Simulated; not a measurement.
# Cs4Si2Sb4, PBE: a self-consistent calculation at fixed positions

Program: an electronic-structure code (development build), plane waves with its own PAW datasets. The cell is a known structure type with other elements put in, then strained and with its atoms displaced. It was generated, and needn't be a real material.

## Input

Lengths are in Å, energies in eV and positions fractional. Keys for the starting density, mixing and convergence are left out.

```yaml
crystal:
  lattice:
    - [0.056237, 0.062482, 6.723128]
    - [7.383755, -3.98287, 3.387901]
    - [7.314206, 3.957507, -3.261543]
  atoms:
    - { symbol: Cs, position: [0.314708, 0.007336, 0.693183] }
    - { symbol: Cs, position: [0.674098, 0.988307, 0.297106] }
    - { symbol: Cs, position: [0.16173, 0.692727, 0.02214] }
    - { symbol: Cs, position: [0.839557, 0.321346, 0.97094] }
    - { symbol: Si, position: [0.248353, 0.499503, 0.491472] }
    - { symbol: Si, position: [0.731196, 0.512924, 0.489826] }
    - { symbol: Sb, position: [0.378009, 0.721198, 0.437062] }
    - { symbol: Sb, position: [0.671163, 0.223127, 0.577818] }
    - { symbol: Sb, position: [0.198457, 0.434885, 0.744768] }
    - { symbol: Sb, position: [0.822559, 0.569936, 0.252794] }
kpoints:
  mp_grid: { grid: [4, 3, 3], shift: [0.5, 0.5, 0.0] }
magnetization:
  spin_polarized: false
scf:
  occupations: { method: fermi_dirac }
  lower_state_search: "off"
hamiltonian:
  pseudopotentials: { kind: paw }
  xc: pbe
basis:
  ecutwfc: 420
```

## Result

- Free energy: -49893.4047 eV per cell, -4989.3405 eV per atom (its zero depends on the PAW datasets)
- Energy extrapolated to zero smearing: -49893.3963 eV per cell
- Valence electrons: 104
- k-points at the start of the run: 18
- Spin: not polarised

Electrons near each atom are the smooth valence density's integral over a sphere (radii in Å: Cs 1.40, Si 1.40, Sb 1.40). The spheres may overlap, only waves up to 11 Å⁻¹ are summed, and the values aren't ionic charges.

| Atom | Electrons |
|---|---|
| Cs 1 | 6.69 |
| Cs 2 | 6.70 |
| Cs 3 | 6.70 |
| Cs 4 | 6.70 |
| Si 5 | 3.65 |
| Si 6 | 3.79 |
| Sb 7 | 13.56 |
| Sb 8 | 13.21 |
| Sb 9 | 13.32 |
| Sb 10 | 13.36 |

Long-wave Fourier components of the smooth valence density, as its integral over the cell times exp(-iG·r), in electrons:

| h k l | d, Å | Re | Im |
|---|---|---|---|
| 0 1 1 | 7.348 | 22.8 | 1.49 |
| 0 1 0 | 7.038 | -22.5 | 0.99 |
| 0 0 1 | 7.017 | -21.9 | 0.96 |
| 1 1 0 | 6.152 | 3.24 | 1.33 |
| 1 0 -1 | 6.074 | -1.84 | -1.01 |
| 1 0 0 | 5.194 | -4.47 | 1.50 |
| 1 1 -1 | 5.100 | 2.94 | -2.82 |
| 1 1 1 | 4.263 | -20.8 | 2.31 |
| 1 -1 -1 | 4.220 | 15.2 | -4.31 |
| 1 2 0 | 4.220 | 19.7 | 1.13 |
| 0 2 1 | 4.185 | -11.6 | 6.90 |
| 0 1 2 | 4.171 | -10.1 | -2.28 |
| 1 0 -2 | 4.160 | -13.9 | 1.44 |
| 0 1 -1 | 4.001 | -22.3 | -1.85 |

This state isn't known to be the ground state.
